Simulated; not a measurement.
# N4W4, a composed functional: a self-consistent calculation at fixed positions

Program: an electronic-structure code (development build), plane waves with its own PAW datasets. The cell matches entry 1538664 of the Crystallography Open Database, at 1.014 times its volume per atom.

## Input

Lengths are in Å, energies in eV and positions fractional. Keys for the starting density, mixing and convergence are left out.

```yaml
crystal:
  lattice:
    - [4.148795, 0.0, 0.0]
    - [0.0, 4.148795, 0.0]
    - [0.0, 0.0, 4.148795]
  atoms:
    - { symbol: "N", position: [0.5, 0.0, 0.0] }
    - { symbol: "N", position: [0.0, 0.0, 0.5] }
    - { symbol: "N", position: [0.0, 0.5, 0.0] }
    - { symbol: "N", position: [0.5, 0.5, 0.5] }
    - { symbol: W, position: [0.0, 0.0, 0.0] }
    - { symbol: W, position: [0.0, 0.5, 0.5] }
    - { symbol: W, position: [0.5, 0.5, 0.0] }
    - { symbol: W, position: [0.5, 0.0, 0.5] }
kpoints:
  mp_grid: { grid: [4, 4, 4], shift: [0.0, 0.0, 0.0] }
magnetization:
  spin_polarized: false
scf:
  occupations: { method: methfessel_paxton, width: 0.087 }
  lower_state_search: "off"
hamiltonian:
  pseudopotentials: { kind: paw }
  xc: { exchange: r2scan, correlation: pbesol }
total_charge: -1
basis:
  ecutwfc: 500
```

## Result

- Free energy: -43152.4474 eV per cell, -5394.0559 eV per atom (its zero depends on the PAW datasets)
- Energy extrapolated to zero smearing: -43152.4463 eV per cell
- Valence electrons: 77
- k-points at the start of the run: 10
- Spin: not polarised

Electrons near each atom are the smooth valence density's integral over a sphere (radii in Å: N 1.02, W 1.40). The spheres may overlap, only waves up to 11 Å⁻¹ are summed, and the values aren't ionic charges.

| Atom | Electrons |
|---|---|
| N 1 | 5.55 |
| N 2 | 5.55 |
| N 3 | 5.55 |
| N 4 | 5.55 |
| W 5 | 13.62 |
| W 6 | 13.62 |
| W 7 | 13.62 |
| W 8 | 13.62 |

Long-wave Fourier components of the smooth valence density, as its integral over the cell times exp(-iG·r), in electrons:

| h k l | d, Å | Re | Im |
|---|---|---|---|
| 1 1 1 | 2.395 | 10.9 | 0.00 |
| 1 1 -1 | 2.395 | 10.9 | 0.00 |
| 1 -1 1 | 2.395 | 10.9 | 0.00 |
| 1 -1 -1 | 2.395 | 10.9 | 0.00 |
| 0 0 2 | 2.074 | 26.2 | 0.00 |
| 0 2 0 | 2.074 | 26.2 | 0.00 |
| 2 0 0 | 2.074 | 26.2 | 0.00 |
| 0 2 2 | 1.467 | 10.8 | 0.00 |
| 0 2 -2 | 1.467 | 10.8 | 0.00 |
| 2 0 2 | 1.467 | 10.8 | 0.00 |
| 2 0 -2 | 1.467 | 10.8 | 0.00 |
| 2 2 0 | 1.467 | 10.8 | 0.00 |
| 2 -2 0 | 1.467 | 10.8 | 0.00 |

This state isn't known to be the ground state.
